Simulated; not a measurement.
# Sr2InTaO6, r2SCAN0: a self-consistent calculation at fixed positions

Program: an electronic-structure code (development build), plane waves with its own PAW datasets. The cell is strained, with displaced atoms. It was generated, and needn't be a real material.

## Input

Lengths are in Å, energies in eV and positions fractional. Keys for the starting density, mixing and convergence are left out.

```yaml
crystal:
  lattice:
    - [-2.72061, 2.692658, 3.827881]
    - [2.916152, -2.979577, 4.178399]
    - [2.683484, 2.942448, -4.031118]
  atoms:
    - { symbol: Sr, position: [0.256419, 0.756898, 0.503705] }
    - { symbol: Sr, position: [0.763838, 0.248499, 0.492665] }
    - { symbol: In, position: [0.999621, 0.996959, 0.998088] }
    - { symbol: Ta, position: [0.506517, 0.471983, 0.989471] }
    - { symbol: O, position: [0.238458, 0.29601, 0.028622] }
    - { symbol: O, position: [0.728275, 0.719595, 0.944078] }
    - { symbol: O, position: [0.20406, 0.226486, 0.515026] }
    - { symbol: O, position: [0.269546, 0.76556, 0.975581] }
    - { symbol: O, position: [0.803789, 0.781365, 0.495932] }
    - { symbol: O, position: [0.750242, 0.229589, 0.031641] }
kpoints:
  mp_grid: { grid: [3, 2, 3], shift: [0, 0, 0] }
magnetization:
  spin_polarized: false
scf:
  occupations: { method: fermi_dirac }
hamiltonian:
  pseudopotentials: { kind: paw }
  xc: r2scan0
basis:
  ecutwfc: 500
```

## Result

The hybrid ran on the mesh above. Its free energy and density were then corrected to a 4×4×5 mesh, by adding the change that an r2SCAN run showed between the two meshes.

- Free energy: -26082.2997 eV per cell, -2608.2300 eV per atom (its zero depends on the PAW datasets)
- Valence electrons: 82
- k-points at the start of the run: 10
- Spin: not polarised

Electrons near each atom are the smooth valence density's integral over a sphere (radii in Å: Sr 1.40, In 1.40, Ta 1.40, O 0.95). The spheres may overlap, only waves up to 11 Å⁻¹ are summed, and the values aren't ionic charges.

| Atom | Electrons |
|---|---|
| Sr 1 | 8.06 |
| Sr 2 | 8.08 |
| In 3 | 12.42 |
| Ta 4 | 11.75 |
| O 5 | 5.85 |
| O 6 | 5.82 |
| O 7 | 5.89 |
| O 8 | 5.80 |
| O 9 | 5.84 |
| O 10 | 5.89 |

Long-wave Fourier components of the smooth valence density, as the integral over the cell of the density times exp(-iG·r), in electrons:

| h k l | d, Å | Re | Im |
|---|---|---|---|
| 0 1 -1 | 4.760 | 1.80 | -0.81 |
| 0 1 0 | 4.693 | 1.76 | -1.15 |
| 1 0 -1 | 4.477 | -3.98 | 0.94 |
| 1 0 0 | 4.451 | 3.47 | 0.28 |
| 1 1 -1 | 3.991 | 13.5 | 1.72 |
| 1 -1 0 | 3.987 | 15.1 | 1.02 |
| 0 0 1 | 3.945 | 15.1 | 1.52 |
| 0 2 -1 | 2.951 | 13.7 | 2.62 |
| 1 1 -2 | 2.827 | 13.6 | -0.02 |
| 1 -1 1 | 2.812 | 12.7 | 2.02 |
| 1 -1 -1 | 2.797 | 11.7 | -1.66 |
| 1 1 0 | 2.785 | 13.7 | -0.22 |
| 2 0 -1 | 2.707 | 10.7 | -2.32 |
| 1 2 -2 | 2.475 | 0.21 | -0.70 |

This state isn't known to be the ground state.
